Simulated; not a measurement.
# Sc4Ce4Si4, PBE: a self-consistent calculation at fixed positions

Program: an electronic-structure code (development build), plane waves with its own PAW datasets. The cell is strained, with displaced atoms. It was generated, and needn't be a real material.

## Input

Lengths are in Å, energies in eV and positions fractional. Keys for the starting density, mixing and convergence are left out.

```yaml
crystal:
  lattice:
    - [-2.309314, 2.255869, 8.125008]
    - [4.364416, 0.000736, -0.069392]
    - [0.001471, 8.822253, 0.055169]
  atoms:
    - { symbol: Sc, position: [0.015699, 0.003023, 0.282643] }
    - { symbol: Sc, position: [0.027085, 0.995635, 0.740271] }
    - { symbol: Sc, position: [0.002505, 0.463534, 0.983487] }
    - { symbol: Sc, position: [0.020901, 0.495997, 0.477918] }
    - { symbol: Ce, position: [0.642519, 0.230916, 0.826428] }
    - { symbol: Ce, position: [0.653579, 0.292183, 0.35351] }
    - { symbol: Ce, position: [0.341582, 0.735668, 0.675718] }
    - { symbol: Ce, position: [0.332053, 0.634456, 0.161027] }
    - { symbol: Si, position: [0.222651, 0.091238, 0.946178] }
    - { symbol: Si, position: [0.267602, 0.158797, 0.466636] }
    - { symbol: Si, position: [0.749866, 0.953389, 0.576681] }
    - { symbol: Si, position: [0.742159, 0.912429, 0.095588] }
kpoints:
  mp_grid: { grid: [3, 4, 2], shift: [0.5, 0.0, 0.0] }
magnetization:
  spin_polarized: false
scf:
  occupations: { method: fermi_dirac }
  lower_state_search: "off"
hamiltonian:
  pseudopotentials: { kind: paw }
  xc: pbe
basis:
  ecutwfc: 420
```

## Result

- Free energy: -37392.9976 eV per cell, -3116.0831 eV per atom (its zero depends on the PAW datasets)
- Energy extrapolated to zero smearing: -37392.3875 eV per cell
- Valence electrons: 108
- k-points at the start of the run: 14
- Spin: not polarised

Electrons near each atom are the smooth valence density's integral over a sphere (radii in Å: Sc 1.40, Ce 1.40, Si 1.40). The spheres may overlap, only waves up to 11 Å⁻¹ are summed, and the values aren't ionic charges.

| Atom | Electrons |
|---|---|
| Sc 1 | 9.56 |
| Sc 2 | 9.57 |
| Sc 3 | 9.51 |
| Sc 4 | 9.61 |
| Ce 5 | 9.34 |
| Ce 6 | 9.30 |
| Ce 7 | 9.36 |
| Ce 8 | 9.29 |
| Si 9 | 3.31 |
| Si 10 | 3.30 |
| Si 11 | 3.38 |
| Si 12 | 3.15 |

Long-wave Fourier components of the smooth valence density, as its integral over the cell times exp(-iG·r), in electrons:

| h k l | d, Å | Re | Im |
|---|---|---|---|
| 0 0 1 | 8.483 | -3.66 | 1.35 |
| 1 0 0 | 8.073 | 16.8 | -5.20 |
| 1 0 1 | 6.865 | -0.26 | -2.38 |
| 1 0 -1 | 5.180 | -2.17 | 0.74 |
| 1 0 2 | 4.269 | -6.22 | 5.85 |
| 1 -1 0 | 4.246 | -13.7 | 4.14 |
| 0 0 2 | 4.242 | -7.47 | 5.00 |
| 0 1 0 | 4.178 | 0.88 | -4.82 |
| 2 0 1 | 4.109 | -0.03 | 2.68 |
| 2 0 0 | 4.037 | 11.9 | -7.97 |
| 1 -1 1 | 3.897 | 1.30 | -0.86 |
| 0 1 1 | 3.873 | -3.08 | 5.91 |
| 1 -1 -1 | 3.704 | -2.50 | 7.23 |
| 0 1 -1 | 3.635 | -1.42 | -5.63 |

This state isn't known to be the ground state.
